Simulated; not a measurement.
# I2Na2O4H8, r2SCAN: a self-consistent calculation at fixed positions

Program: an electronic-structure code (development build), plane waves with its own PAW datasets. The cell comes from a database entry, at a slightly scaled volume.

## Input

Lengths are in Å, energies in eV and positions fractional. Keys for the starting density, mixing and convergence are left out.

```yaml
crystal:
  lattice:
    - [6.043491, 0.0, 0.0]
    - [-3.008526, 6.544018, 0.0]
    - [-1.053507, -3.136993, 6.417225]
  atoms:
    - { symbol: I, position: [0.13488, 0.877, 0.22314] }
    - { symbol: I, position: [0.86512, 0.123, 0.77686] }
    - { symbol: Na, position: [0.81825, 0.64198, 0.48136] }
    - { symbol: Na, position: [0.18175, 0.35802, 0.51864] }
    - { symbol: O, position: [0.38251, 0.51221, 0.2879] }
    - { symbol: O, position: [0.61749, 0.48779, 0.7121] }
    - { symbol: O, position: [0.21524, 0.7204, 0.71123] }
    - { symbol: O, position: [0.78476, 0.2796, 0.28877] }
    - { symbol: H, position: [0.382028, 0.848174, 0.733314] }
    - { symbol: H, position: [0.617972, 0.151826, 0.266686] }
    - { symbol: H, position: [0.210063, 0.74433, 0.852573] }
    - { symbol: H, position: [0.789937, 0.25567, 0.147427] }
    - { symbol: H, position: [0.274529, 0.378016, 0.152909] }
    - { symbol: H, position: [0.725471, 0.621984, 0.847091] }
    - { symbol: H, position: [0.34703, 0.632456, 0.283509] }
    - { symbol: H, position: [0.65297, 0.367544, 0.716491] }
kpoints:
  mp_grid: { grid: [4, 3, 3], shift: [0.5, 0.5, 0.5] }
magnetization:
  spin_polarized: false
scf:
  occupations: { method: gaussian, width: 0.0933 }
  lower_state_search: "off"
hamiltonian:
  pseudopotentials: { kind: paw }
  xc: r2scan
basis:
  ecutwfc: 500
```

## Result

- Free energy: -20443.2528 eV per cell, -1277.7033 eV per atom (its zero depends on the PAW datasets)
- Energy extrapolated to zero smearing: -20443.2528 eV per cell
- Valence electrons: 84
- k-points at the start of the run: 18
- Spin: not polarised

Electrons near each atom are the smooth valence density's integral over a sphere (radii in Å: I 1.40, Na 1.40, O 0.95, H 0.66). The spheres may overlap, only waves up to 11 Å⁻¹ are summed, and the values aren't ionic charges.

| Atom | Electrons |
|---|---|
| I 1 | 15.13 |
| I 2 | 15.13 |
| Na 3 | 8.27 |
| Na 4 | 8.27 |
| O 5 | 5.99 |
| O 6 | 5.99 |
| O 7 | 5.99 |
| O 8 | 5.99 |
| H 9 | 1.00 |
| H 10 | 1.00 |
| H 11 | 1.00 |
| H 12 | 1.00 |
| H 13 | 1.00 |
| H 14 | 1.00 |
| H 15 | 1.00 |
| H 16 | 1.00 |

Long-wave Fourier components of the smooth valence density, as its integral over the cell times exp(-iG·r), in electrons:

| h k l | d, Å | Re | Im |
|---|---|---|---|
| 0 0 1 | 6.417 | -15.3 | 0.00 |
| 0 1 0 | 5.879 | -3.81 | 0.00 |
| 0 1 -1 | 5.780 | 6.75 | 0.00 |
| 1 -1 0 | 5.474 | 0.12 | 0.00 |
| 1 0 0 | 5.177 | 17.6 | 0.00 |
| 1 0 -1 | 4.907 | 14.1 | 0.00 |
| 1 -1 1 | 4.286 | -23.4 | 0.00 |
| 1 -1 -1 | 4.053 | 10.9 | 0.00 |
| 0 1 1 | 3.616 | 21.1 | 0.00 |
| 0 1 -2 | 3.547 | -18.6 | 0.00 |
| 1 1 -1 | 3.534 | 11.7 | 0.00 |
| 1 0 1 | 3.500 | -14.4 | 0.00 |
| 1 -2 1 | 3.428 | -22.8 | 0.00 |
| 1 -2 0 | 3.384 | -35.5 | 0.00 |

This state isn't known to be the ground state.
